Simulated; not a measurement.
# Ca4Zn2P4, a composed functional: a self-consistent calculation at fixed positions

Program: an electronic-structure code (development build), plane waves with its own PAW datasets. The cell is a known structure type with other elements put in, then strained and with its atoms displaced. It was generated, and needn't be a real material.

## Input

Lengths are in Å, energies in eV and positions fractional. Keys for the starting density, mixing and convergence are left out.

```yaml
crystal:
  lattice:
    - [4.14978, 0.09981, -0.045563]
    - [1.88365, -7.918737, -0.060279]
    - [0.076511, -0.032863, -6.957321]
  atoms:
    - { symbol: Ca, position: [0.300064, 0.416309, 0.404572] }
    - { symbol: Ca, position: [0.737703, 0.609078, 0.963578] }
    - { symbol: Ca, position: [0.469993, 0.082722, 0.779276] }
    - { symbol: Ca, position: [0.549935, 0.926648, 0.278257] }
    - { symbol: Zn, position: [0.117504, 0.800727, 0.594691] }
    - { symbol: Zn, position: [0.903154, 0.180509, 0.093199] }
    - { symbol: P, position: [0.001449, 0.885965, 0.981046] }
    - { symbol: P, position: [0.94191, 0.116861, 0.495773] }
    - { symbol: P, position: [0.33584, 0.356531, 0.996377] }
    - { symbol: P, position: [0.659577, 0.663884, 0.511183] }
kpoints:
  mp_grid: { grid: [5, 3, 3], shift: [0.0, 0.0, 0.5] }
magnetization:
  spin_polarized: false
scf:
  occupations: { method: fermi_dirac }
  lower_state_search: "off"
hamiltonian:
  pseudopotentials: { kind: paw }
  xc:
    exchange: { pbe: { weight: 1.0, kappa: 0.45, mu: 0.2052 } }
    correlation: { pbe: { weight: 1.0, beta: 0.0589 } }
basis:
  ecutwfc: 420
```

## Result

- Free energy: -16861.6317 eV per cell, -1686.1632 eV per atom (its zero depends on the PAW datasets)
- Energy extrapolated to zero smearing: -16861.6314 eV per cell
- Valence electrons: 84
- k-points at the start of the run: 23
- Spin: not polarised

Electrons near each atom are the smooth valence density's integral over a sphere (radii in Å: Ca 1.40, Zn 1.40, P 1.39). The spheres may overlap, only waves up to 11 Å⁻¹ are summed, and the values aren't ionic charges.

| Atom | Electrons |
|---|---|
| Ca 1 | 8.39 |
| Ca 2 | 8.44 |
| Ca 3 | 8.59 |
| Ca 4 | 8.60 |
| Zn 5 | 11.29 |
| Zn 6 | 11.21 |
| P 7 | 4.52 |
| P 8 | 4.42 |
| P 9 | 4.49 |
| P 10 | 4.55 |

Long-wave Fourier components of the smooth valence density, as its integral over the cell times exp(-iG·r), in electrons:

| h k l | d, Å | Re | Im |
|---|---|---|---|
| 0 1 0 | 7.961 | 11.1 | 1.42 |
| 0 0 1 | 6.956 | 1.36 | -2.04 |
| 0 1 1 | 5.265 | -7.06 | -8.85 |
| 0 1 -1 | 5.212 | 7.56 | -12.2 |
| 1 0 0 | 4.060 | 1.56 | 1.24 |
| 0 2 0 | 3.981 | -2.82 | -2.56 |
| 1 1 0 | 3.965 | 0.61 | 3.19 |
| 1 0 1 | 3.536 | 6.43 | 15.3 |
| 1 1 1 | 3.481 | -5.99 | -9.58 |
| 0 0 2 | 3.478 | 12.7 | -3.20 |
| 1 0 -1 | 3.477 | -2.51 | 14.2 |
| 0 2 1 | 3.470 | 8.03 | -16.2 |
| 0 2 -1 | 3.440 | -7.21 | -10.2 |
| 1 1 -1 | 3.410 | 0.74 | -10.4 |

This state isn't known to be the ground state.
